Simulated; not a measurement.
# Mn4Au8, r2SCAN: a self-consistent calculation at fixed positions

Program: an electronic-structure code (development build), plane waves with its own PAW datasets. The cell is strained, with displaced atoms. It was generated, and needn't be a real material.

## Input

Lengths are in Å, energies in eV and positions fractional. Keys for the starting density, mixing and convergence are left out.

```yaml
crystal:
  lattice:
    - [-1.698188, 1.701595, 4.302836]
    - [6.79288, -0.008176, 0.003251]
    - [-0.008176, 6.797897, 0.00012]
  atoms:
    - { symbol: Mn, position: [0.014386, 0.023267, 0.013142] }
    - { symbol: Mn, position: [0.057846, 0.51335, 0.959722] }
    - { symbol: Mn, position: [0.997692, 0.991396, 0.50587] }
    - { symbol: Mn, position: [0.038207, 0.483698, 0.516432] }
    - { symbol: Au, position: [0.755768, 0.206402, 0.278555] }
    - { symbol: Au, position: [0.670354, 0.652881, 0.351378] }
    - { symbol: Au, position: [0.694495, 0.184652, 0.842567] }
    - { symbol: Au, position: [0.692005, 0.702672, 0.820098] }
    - { symbol: Au, position: [0.319082, 0.320364, 0.174375] }
    - { symbol: Au, position: [0.296591, 0.816608, 0.159242] }
    - { symbol: Au, position: [0.351258, 0.36724, 0.653006] }
    - { symbol: Au, position: [0.269961, 0.803232, 0.695254] }
kpoints:
  mp_grid: { grid: [4, 3, 3], shift: [0.0, 0.0, 0.0] }
magnetization:
  spin_polarized: false
scf:
  occupations: { method: fermi_dirac }
  lower_state_search: "off"
hamiltonian:
  pseudopotentials: { kind: paw }
  xc: r2scan
basis:
  ecutwfc: 500
```

## Result

- Free energy: -120912.7377 eV per cell, -10076.0615 eV per atom (its zero depends on the PAW datasets)
- Energy extrapolated to zero smearing: -120912.3764 eV per cell
- Valence electrons: 212
- k-points at the start of the run: 19
- Spin: not polarised

Electrons near each atom are the smooth valence density's integral over a sphere (radii in Å: Mn 1.40, Au 1.40). The spheres may overlap, only waves up to 11 Å⁻¹ are summed, and the values aren't ionic charges.

| Atom | Electrons |
|---|---|
| Mn 1 | 14.38 |
| Mn 2 | 14.63 |
| Mn 3 | 14.20 |
| Mn 4 | 14.49 |
| Au 5 | 18.06 |
| Au 6 | 18.00 |
| Au 7 | 17.94 |
| Au 8 | 18.05 |
| Au 9 | 18.07 |
| Au 10 | 17.92 |
| Au 11 | 18.11 |
| Au 12 | 18.10 |

Long-wave Fourier components of the smooth valence density, as its integral over the cell times exp(-iG·r), in electrons:

| h k l | d, Å | Re | Im |
|---|---|---|---|
| 0 0 1 | 6.323 | 4.50 | 3.89 |
| 0 1 0 | 6.321 | -9.52 | 0.35 |
| 0 1 1 | 4.799 | -0.40 | -7.91 |
| 1 0 1 | 4.385 | 0.65 | -1.57 |
| 1 -1 0 | 4.381 | 2.15 | 9.33 |
| 1 0 0 | 4.304 | 10.1 | -6.95 |
| 0 1 -1 | 4.201 | 20.8 | 0.48 |
| 1 -1 1 | 4.198 | -12.1 | -3.36 |
| 1 1 1 | 3.205 | -9.12 | -2.99 |
| 1 -1 -1 | 3.203 | -11.0 | 4.16 |
| 1 0 2 | 3.161 | -15.5 | -6.32 |
| 0 0 2 | 3.161 | -12.6 | -3.21 |
| 0 2 0 | 3.160 | -18.0 | 3.07 |
| 1 -2 0 | 3.158 | -9.00 | -7.70 |

This state isn't known to be the ground state.
